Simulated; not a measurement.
# K2Br2F8, r2SCAN: a self-consistent calculation at fixed positions

Program: an electronic-structure code (development build), plane waves with its own PAW datasets. The cell is disordered. It was generated, and needn't be a real material.

## Input

Lengths are in Å, energies in eV and positions fractional. Keys for the starting density, mixing and convergence are left out.

```yaml
crystal:
  lattice:
    - [5.250327, 0.253949, -0.089812]
    - [0.147073, 6.286687, -1.510636]
    - [-1.224379, 0.390802, 6.66996]
  atoms:
    - { symbol: K, position: [0.40211, 0.494138, 0.671086] }
    - { symbol: K, position: [0.887195, 0.038545, 0.454609] }
    - { symbol: Br, position: [0.039689, 0.402936, 0.195891] }
    - { symbol: Br, position: [0.520146, 0.013555, 0.815553] }
    - { symbol: F, position: [0.900216, 0.725446, 0.724811] }
    - { symbol: F, position: [0.952251, 0.495913, 0.872058] }
    - { symbol: F, position: [0.408591, 0.882522, 0.107448] }
    - { symbol: F, position: [0.2646, 0.724294, 0.283842] }
    - { symbol: F, position: [0.134779, 0.226002, 0.877574] }
    - { symbol: F, position: [0.440199, 0.212037, 0.128934] }
    - { symbol: F, position: [0.977117, 0.051555, 0.02088] }
    - { symbol: F, position: [0.624678, 0.630775, 0.346664] }
kpoints:
  mp_grid: { grid: [4, 3, 3], shift: [0.0, 0.0, 0.0] }
magnetization:
  spin_polarized: false
scf:
  occupations: { method: fermi_dirac }
  lower_state_search: "off"
hamiltonian:
  pseudopotentials: { kind: paw }
  xc: r2scan
total_charge: 1
basis:
  ecutwfc: 500
```

## Result

- Free energy: -15131.9233 eV per cell, -1260.9936 eV per atom (its zero depends on the PAW datasets)
- Energy extrapolated to zero smearing: -15131.7091 eV per cell
- Valence electrons: 87
- k-points at the start of the run: 19
- Spin: not polarised

Electrons near each atom are the smooth valence density's integral over a sphere (radii in Å: K 1.40, Br 1.40, F 0.96). The spheres may overlap, only waves up to 11 Å⁻¹ are summed, and the values aren't ionic charges.

| Atom | Electrons |
|---|---|
| K 1 | 7.78 |
| K 2 | 7.77 |
| Br 3 | 5.50 |
| Br 4 | 5.56 |
| F 5 | 6.46 |
| F 6 | 6.44 |
| F 7 | 6.41 |
| F 8 | 6.42 |
| F 9 | 6.50 |
| F 10 | 6.48 |
| F 11 | 6.46 |
| F 12 | 6.45 |

Long-wave Fourier components of the smooth valence density, as its integral over the cell times exp(-iG·r), in electrons:

| h k l | d, Å | Re | Im |
|---|---|---|---|
| 0 0 1 | 6.570 | 12.8 | -1.45 |
| 0 1 0 | 6.359 | 1.29 | 1.63 |
| 1 0 0 | 5.153 | 4.79 | -5.87 |
| 0 1 -1 | 5.006 | 3.69 | -6.95 |
| 1 0 -1 | 4.475 | 9.07 | -18.6 |
| 0 1 1 | 4.230 | 10.9 | -16.7 |
| 1 1 0 | 4.086 | -4.20 | -3.86 |
| 1 1 -1 | 3.947 | -6.19 | 2.62 |
| 1 -1 0 | 3.926 | 4.93 | 7.03 |
| 1 0 1 | 3.734 | -0.20 | 0.62 |
| 1 -1 -1 | 3.427 | -12.2 | -11.1 |
| 1 -1 1 | 3.316 | -5.83 | 2.89 |
| 0 0 2 | 3.285 | -9.11 | 3.19 |
| 0 2 0 | 3.180 | 3.12 | -10.5 |

This state isn't known to be the ground state.
